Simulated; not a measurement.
# ScRu, PBE: a self-consistent calculation at fixed positions

Program: an electronic-structure code (development build), plane waves with its own PAW datasets. The cell is strained, with displaced atoms. It was generated, and needn't be a real material.

## Input

Lengths are in Å, energies in eV and positions fractional. Keys for the starting density, mixing and convergence are left out.

```yaml
crystal:
  lattice:
    - [3.179188, -0.007411, -0.061455]
    - [-0.007411, 3.269317, -0.015143]
    - [-0.061455, -0.015143, 3.286698]
  atoms:
    - { symbol: Sc, position: [0.488924, 0.514724, 0.490662] }
    - { symbol: Ru, position: [0.002839, 0.990785, 0.972201] }
kpoints:
  mp_grid: { grid: [6, 6, 6], shift: [0.5, 0.5, 0.5] }
magnetization:
  spin_polarized: false
scf:
  occupations: { method: fermi_dirac }
  lower_state_search: "off"
hamiltonian:
  pseudopotentials: { kind: paw }
  xc: pbe
basis:
  ecutwfc: 420
```

## Result

- Free energy: -8015.4051 eV per cell, -4007.7026 eV per atom (its zero depends on the PAW datasets)
- Energy extrapolated to zero smearing: -8015.3542 eV per cell
- Valence electrons: 27
- k-points at the start of the run: 108
- Spin: not polarised

Electrons near each atom are the smooth valence density's integral over a sphere (radii in Å: Sc 1.40, Ru 1.40). The spheres may overlap, only waves up to 11 Å⁻¹ are summed, and the values aren't ionic charges.

| Atom | Electrons |
|---|---|
| Sc 1 | 9.80 |
| Ru 2 | 15.12 |

Long-wave Fourier components of the smooth valence density, as its integral over the cell times exp(-iG·r), in electrons:

| h k l | d, Å | Re | Im |
|---|---|---|---|
| 0 0 1 | 3.285 | 3.48 | 1.43 |
| 0 1 0 | 3.269 | 3.63 | 1.25 |
| 1 0 0 | 3.178 | 3.55 | -0.65 |
| 1 0 -1 | 2.329 | 12.1 | -1.34 |
| 0 1 -1 | 2.328 | 12.1 | -1.58 |
| 0 1 1 | 2.306 | 11.8 | 1.49 |
| 1 -1 0 | 2.284 | 11.8 | 0.24 |
| 1 1 0 | 2.273 | 11.8 | 0.17 |
| 1 0 1 | 2.242 | 11.5 | 1.68 |
| 1 1 -1 | 1.899 | 1.44 | -0.40 |
| 1 -1 -1 | 1.894 | 1.32 | -1.68 |
| 1 -1 1 | 1.857 | 1.45 | -0.30 |
| 1 1 1 | 1.840 | 1.24 | 0.92 |
| 0 0 2 | 1.642 | 6.50 | 1.66 |

This state isn't known to be the ground state.
